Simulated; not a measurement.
# NaCl, PBE: a self-consistent calculation at fixed positions

Program: an electronic-structure code (development build), plane waves with its own PAW datasets. The cell is a known structure type with other elements put in, then strained and with its atoms displaced. It was generated, and needn't be a real material.

## Input

Lengths are in Å, energies in eV and positions fractional. Keys for the starting density, mixing and convergence are left out.

```yaml
crystal:
  lattice:
    - [-0.030041, 2.903318, 2.883391]
    - [2.854244, -0.056819, 2.91017]
    - [2.820135, 2.895987, -0.02271]
  atoms:
    - { symbol: Na, position: [0.901144, 0.995632, 0.045601] }
    - { symbol: Cl, position: [0.60068, 0.469948, 0.532916] }
kpoints:
  mp_grid: { grid: [5, 5, 5], shift: [0.5, 0.0, 0.0] }
magnetization:
  spin_polarized: false
scf:
  occupations: { method: fermi_dirac }
  lower_state_search: "off"
hamiltonian:
  pseudopotentials: { kind: paw }
  xc: pbe
basis:
  ecutwfc: 420
```

## Result

- Free energy: -2569.2707 eV per cell, -1284.6354 eV per atom (its zero depends on the PAW datasets)
- Energy extrapolated to zero smearing: -2569.2707 eV per cell
- Valence electrons: 16
- k-points at the start of the run: 63
- Spin: not polarised

Electrons near each atom are the smooth valence density's integral over a sphere (radii in Å: Na 1.40, Cl 1.28). The spheres may overlap, only waves up to 11 Å⁻¹ are summed, and the values aren't ionic charges.

| Atom | Electrons |
|---|---|
| Na 1 | 8.36 |
| Cl 2 | 6.27 |

Long-wave Fourier components of the smooth valence density, as its integral over the cell times exp(-iG·r), in electrons:

| h k l | d, Å | Re | Im |
|---|---|---|---|
| 0 1 0 | 3.389 | 2.84 | -0.60 |
| 1 0 0 | 3.348 | 2.32 | 6.51 |
| 0 0 1 | 3.335 | 2.61 | -1.12 |
| 1 1 1 | 3.302 | 3.24 | 4.93 |
| 1 0 1 | 2.927 | 8.51 | -0.39 |
| 1 1 0 | 2.908 | 8.29 | 2.51 |
| 0 1 1 | 2.852 | 9.60 | -1.73 |
| 0 1 -1 | 2.081 | 6.65 | 2.29 |
| 1 -1 0 | 2.066 | 5.56 | 1.94 |
| 2 1 1 | 2.046 | 3.41 | 3.11 |
| 1 2 1 | 2.037 | 6.31 | 1.40 |
| 1 0 -1 | 2.035 | 4.64 | 3.66 |
| 1 1 2 | 2.020 | 6.28 | -0.67 |
| 1 -1 1 | 1.779 | 4.20 | 2.15 |

This state isn't known to be the ground state.
